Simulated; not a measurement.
# AlF6Rb2, a composed functional: a self-consistent calculation at fixed positions

Program: an electronic-structure code (development build), plane waves with its own PAW datasets. The cell is a known structure type with other elements put in, then strained and with its atoms displaced. It was generated, and needn't be a real material.

## Input

Lengths are in Å, energies in eV and positions fractional. Keys for the starting density, mixing and convergence are left out.

```yaml
crystal:
  lattice:
    - [3.08504, 5.254162, 0.064296]
    - [-3.044781, 5.230918, 0.010725]
    - [0.042174, 0.034099, 4.824868]
  atoms:
    - { symbol: Al, position: [0.017183, 0.989033, 0.031735] }
    - { symbol: F, position: [0.366836, 0.806268, 0.204255] }
    - { symbol: F, position: [0.842548, 0.30277, 0.220177] }
    - { symbol: F, position: [0.85372, 0.879216, 0.22808] }
    - { symbol: F, position: [0.116365, 0.146091, 0.801804] }
    - { symbol: F, position: [0.194673, 0.643544, 0.786065] }
    - { symbol: F, position: [0.703599, 0.128726, 0.832499] }
    - { symbol: Rb, position: [0.328917, 0.314754, 0.289047] }
    - { symbol: Rb, position: [0.684717, 0.671427, 0.694278] }
kpoints:
  mp_grid: { grid: [4, 4, 4], shift: [0.5, 0.0, 0.0] }
magnetization:
  spin_polarized: false
scf:
  occupations: { method: fermi_dirac }
  lower_state_search: "off"
hamiltonian:
  pseudopotentials: { kind: paw }
  xc: { exchange: b88, correlation: pbe }
basis:
  ecutwfc: 420
```

## Result

- Free energy: -11967.0069 eV per cell, -1329.6674 eV per atom (its zero depends on the PAW datasets)
- Energy extrapolated to zero smearing: -11966.8588 eV per cell
- Valence electrons: 63
- k-points at the start of the run: 32
- Spin: not polarised

Electrons near each atom are the smooth valence density's integral over a sphere (radii in Å: Al 1.40, F 0.96, Rb 1.40). The spheres may overlap, only waves up to 11 Å⁻¹ are summed, and the values aren't ionic charges.

| Atom | Electrons |
|---|---|
| Al 1 | 3.87 |
| F 2 | 6.64 |
| F 3 | 6.67 |
| F 4 | 6.74 |
| F 5 | 6.73 |
| F 6 | 6.60 |
| F 7 | 6.63 |
| Rb 8 | 7.46 |
| Rb 9 | 7.46 |

Long-wave Fourier components of the smooth valence density, as its integral over the cell times exp(-iG·r), in electrons:

| h k l | d, Å | Re | Im |
|---|---|---|---|
| 1 0 0 | 5.308 | 4.05 | 1.66 |
| 0 1 0 | 5.274 | 5.01 | -0.49 |
| 1 1 0 | 5.242 | 5.79 | 0.17 |
| 0 0 1 | 4.824 | 8.21 | -1.36 |
| 1 0 1 | 3.610 | 3.82 | 2.09 |
| 1 1 1 | 3.575 | 5.90 | 0.13 |
| 0 1 -1 | 3.574 | 6.32 | -0.48 |
| 0 1 1 | 3.546 | 4.00 | -3.27 |
| 1 0 -1 | 3.531 | 1.93 | -1.99 |
| 1 1 -1 | 3.525 | 5.83 | 1.06 |
| 1 -1 0 | 3.064 | -0.78 | 8.88 |
| 2 1 0 | 3.046 | 0.13 | 0.56 |
| 1 2 0 | 3.026 | -0.10 | 0.57 |
| 2 0 0 | 2.654 | -15.6 | 3.95 |

This state isn't known to be the ground state.
